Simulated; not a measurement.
# KSb2La, HSE06: a self-consistent calculation at fixed positions

Program: an electronic-structure code (development build), plane waves with its own PAW datasets. The cell is a known structure type with other elements put in, then strained and with its atoms displaced. It was generated, and needn't be a real material.

## Input

Lengths are in Å, energies in eV and positions fractional. Keys for the starting density, mixing and convergence are left out.

```yaml
crystal:
  lattice:
    - [2.261919, 3.921269, -0.002731]
    - [-2.276041, 3.929423, -0.001491]
    - [-2.273498, 1.308272, 7.896636]
  atoms:
    - { symbol: K, position: [0.423758, 0.153621, 0.451234] }
    - { symbol: Sb, position: [0.298548, 0.433855, 0.796212] }
    - { symbol: Sb, position: [0.785157, 0.54144, 0.242265] }
    - { symbol: La, position: [0.003522, 0.922632, 0.992468] }
kpoints:
  mp_grid: { grid: [3, 3, 1], shift: [0, 0, 0] }
magnetization:
  spin_polarized: false
scf:
  occupations: { method: cold, width: 0.0219 }
hamiltonian:
  pseudopotentials: { kind: paw }
  xc: hse06
basis:
  ecutwfc: 420
```

## Result

The hybrid ran on the mesh above. Its free energy and density were then corrected to a 5×5×3 mesh, by adding the change that a PBE run showed between the two meshes.

- Free energy: -20771.1701 eV per cell, -5192.7925 eV per atom (its zero depends on the PAW datasets)
- Valence electrons: 50
- k-points at the start of the run: 5
- Spin: not polarised

Electrons near each atom are the smooth valence density's integral over a sphere (radii in Å: K 1.40, Sb 1.40, La 1.40). The spheres may overlap, only waves up to 11 Å⁻¹ are summed, and the values aren't ionic charges.

| Atom | Electrons |
|---|---|
| K 1 | 7.94 |
| Sb 2 | 13.20 |
| Sb 3 | 13.20 |
| La 4 | 8.29 |

Long-wave Fourier components of the smooth valence density, as its integral over the cell times exp(-iG·r), in electrons:

| h k l | d, Å | Re | Im |
|---|---|---|---|
| 0 0 1 | 7.897 | 6.18 | -2.54 |
| 0 0 2 | 3.948 | -8.97 | 8.97 |
| 0 1 1 | 3.882 | 3.65 | 6.53 |
| 1 1 0 | 3.873 | -6.48 | 6.62 |
| 1 0 0 | 3.869 | -0.63 | -2.66 |
| 0 1 0 | 3.734 | -11.5 | -3.87 |
| 1 0 -1 | 3.725 | -9.21 | 3.59 |
| 1 1 1 | 3.725 | -9.19 | 7.86 |
| 0 1 2 | 3.277 | 27.7 | -2.53 |
| 1 1 -1 | 3.274 | 24.9 | -3.08 |
| 1 0 1 | 3.269 | 25.6 | -3.10 |
| 0 1 -1 | 3.027 | -6.42 | 4.84 |
| 1 0 -2 | 3.023 | -6.33 | 0.34 |
| 1 1 2 | 3.021 | -2.35 | 1.85 |

This state isn't known to be the ground state.
